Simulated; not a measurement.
# Na2Eu2As2S8Te, PBE: a self-consistent calculation at fixed positions

Program: an electronic-structure code (development build), plane waves with its own PAW datasets. The cell is a crystal's, with a point defect. It was generated, and needn't be a real material.

## Input

Lengths are in Å, energies in eV and positions fractional. Keys for the starting density, mixing and convergence are left out.

```yaml
crystal:
  lattice:
    - [-10.784845, -0.076676, -0.179742]
    - [0.022597, -5.158847, 3.567184]
    - [0.098993, 5.170208, 3.583916]
  atoms:
    - { symbol: Na, position: [0.768612, 0.761604, 0.422436] }
    - { symbol: Na, position: [0.254376, 0.367178, 0.771049] }
    - { symbol: Eu, position: [0.523488, 0.051586, 0.025458] }
    - { symbol: Eu, position: [0.998337, 0.029887, 0.078233] }
    - { symbol: As, position: [0.270847, 0.8076, 0.329799] }
    - { symbol: As, position: [0.771704, 0.330852, 0.785844] }
    - { symbol: S, position: [0.425948, 0.578381, 0.162062] }
    - { symbol: S, position: [0.555089, 0.18836, 0.628079] }
    - { symbol: S, position: [0.047728, 0.605243, 0.167928] }
    - { symbol: S, position: [0.92346, 0.176984, 0.604326] }
    - { symbol: S, position: [0.275323, 0.823441, 0.70993] }
    - { symbol: S, position: [0.774008, 0.711381, 0.874491] }
    - { symbol: S, position: [0.749073, 0.312685, 0.173791] }
    - { symbol: S, position: [0.270084, 0.098131, 0.310495] }
    - { symbol: Te, position: [0.46179, 0.455039, 0.566889] }
kpoints:
  mp_grid: { grid: [2, 3, 3], shift: [0.5, 0.5, 0.5] }
magnetization:
  spin_polarized: false
scf:
  occupations: { method: fermi_dirac, width: 0.1057 }
  lower_state_search: "off"
hamiltonian:
  pseudopotentials: { kind: paw }
  xc: pbe
total_charge: -2
basis:
  ecutwfc: 420
```

## Result

- Free energy: -44394.8171 eV per cell, -2959.6545 eV per atom (its zero depends on the PAW datasets)
- Energy extrapolated to zero smearing: -44393.7960 eV per cell
- Valence electrons: 148
- k-points at the start of the run: 9
- Spin: not polarised

Electrons near each atom are the smooth valence density's integral over a sphere (radii in Å: Na 1.40, Eu 1.40, As 1.40, S 1.32, Te 1.40). The spheres may overlap, only waves up to 11 Å⁻¹ are summed, and the values aren't ionic charges.

| Atom | Electrons |
|---|---|
| Na 1 | 8.23 |
| Na 2 | 8.31 |
| Eu 3 | 14.71 |
| Eu 4 | 14.68 |
| As 5 | 14.74 |
| As 6 | 14.35 |
| S 7 | 5.36 |
| S 8 | 5.68 |
| S 9 | 5.20 |
| S 10 | 5.50 |
| S 11 | 5.30 |
| S 12 | 5.36 |
| S 13 | 5.31 |
| S 14 | 5.88 |
| Te 15 | 14.49 |

Long-wave Fourier components of the smooth valence density, as its integral over the cell times exp(-iG·r), in electrons:

| h k l | d, Å | Re | Im |
|---|---|---|---|
| 1 0 0 | 10.779 | -14.5 | -0.77 |
| 0 0 1 | 5.886 | 4.96 | -0.50 |
| 0 1 0 | 5.870 | 6.24 | -9.70 |
| 2 0 0 | 5.390 | -7.12 | 17.5 |
| 1 0 -1 | 5.245 | 26.0 | 17.3 |
| 1 -1 0 | 5.198 | -4.83 | -8.86 |
| 0 1 -1 | 5.164 | -6.12 | 11.3 |
| 1 1 0 | 5.114 | 26.5 | 0.87 |
| 1 0 1 | 5.089 | -3.28 | 1.92 |
| 1 1 -1 | 4.684 | -4.51 | 1.91 |
| 1 -1 1 | 4.631 | -16.5 | 4.02 |
| 2 0 -1 | 4.048 | 20.8 | -1.61 |
| 2 -1 0 | 4.009 | 15.8 | 5.67 |
| 2 1 0 | 3.932 | 11.3 | -21.7 |

This state isn't known to be the ground state.
